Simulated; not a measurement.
# Na3HgP2F, ωPBEh: a self-consistent calculation at fixed positions

Program: an electronic-structure code (development build), plane waves with its own PAW datasets. The cell is a crystal's, with a point defect. It was generated, and needn't be a real material.

## Input

Lengths are in Å, energies in eV and positions fractional. Keys for the starting density, mixing and convergence are left out.

```yaml
crystal:
  lattice:
    - [5.041256, 0.049692, 0.016002]
    - [-2.477593, 4.242021, 0.004353]
    - [-0.001586, -2.820413, 8.47923]
  atoms:
    - { symbol: Na, position: [0.198133, 0.420007, 0.593632] }
    - { symbol: Na, position: [0.814665, 0.591491, 0.365648] }
    - { symbol: Hg, position: [0.026117, 0.01124, 0.976873] }
    - { symbol: P, position: [0.093678, 0.182161, 0.291903] }
    - { symbol: P, position: [0.958738, 0.827627, 0.730437] }
    - { symbol: Na, position: [0.360117, 0.772828, 0.198147] }
    - { symbol: F, position: [0.617225, 0.174532, 0.786798] }
kpoints:
  mp_grid: { grid: [3, 3, 1], shift: [0, 0, 0] }
magnetization:
  spin_polarized: false
scf:
  occupations: { method: fermi_dirac, width: 0.1117 }
hamiltonian:
  pseudopotentials: { kind: paw }
  xc: wpbeh
total_charge: 2
basis:
  ecutwfc: 420
```

## Result

The hybrid ran on the mesh above. Its free energy and density were then corrected to a 4×5×2 mesh, by adding the change that a PBE run showed between the two meshes.

- Free energy: -20591.5196 eV per cell, -2941.6457 eV per atom (its zero depends on the PAW datasets)
- Valence electrons: 62
- k-points at the start of the run: 5
- Spin: not polarised

Electrons near each atom are the smooth valence density's integral over a sphere (radii in Å: Na 1.40, Hg 1.40, P 1.39, F 0.96). The spheres may overlap, only waves up to 11 Å⁻¹ are summed, and the values aren't ionic charges.

| Atom | Electrons |
|---|---|
| Na 1 | 8.21 |
| Na 2 | 8.21 |
| Hg 3 | 18.66 |
| P 4 | 4.10 |
| P 5 | 4.21 |
| Na 6 | 8.19 |
| F 7 | 6.51 |

Long-wave Fourier components of the smooth valence density, as its integral over the cell times exp(-iG·r), in electrons:

| h k l | d, Å | Re | Im |
|---|---|---|---|
| 0 0 1 | 8.487 | 8.42 | -0.26 |
| 1 0 0 | 4.321 | 16.7 | -5.19 |
| 0 0 2 | 4.244 | -0.05 | 4.21 |
| 1 -1 0 | 4.240 | 10.0 | -0.34 |
| 0 1 -1 | 4.204 | 12.6 | -4.55 |
| 1 0 -1 | 4.130 | 9.95 | -3.09 |
| 1 -1 1 | 4.079 | 8.83 | -0.51 |
| 0 1 0 | 4.052 | 8.86 | 0.73 |
| 1 0 1 | 3.621 | 4.64 | -0.21 |
| 1 -1 -1 | 3.560 | 8.64 | -3.49 |
| 0 1 -2 | 3.535 | 5.14 | -8.18 |
| 1 0 -2 | 3.306 | 33.0 | -9.69 |
| 1 -1 2 | 3.291 | 35.4 | 7.18 |
| 0 1 1 | 3.279 | 35.3 | 5.26 |

This state isn't known to be the ground state.
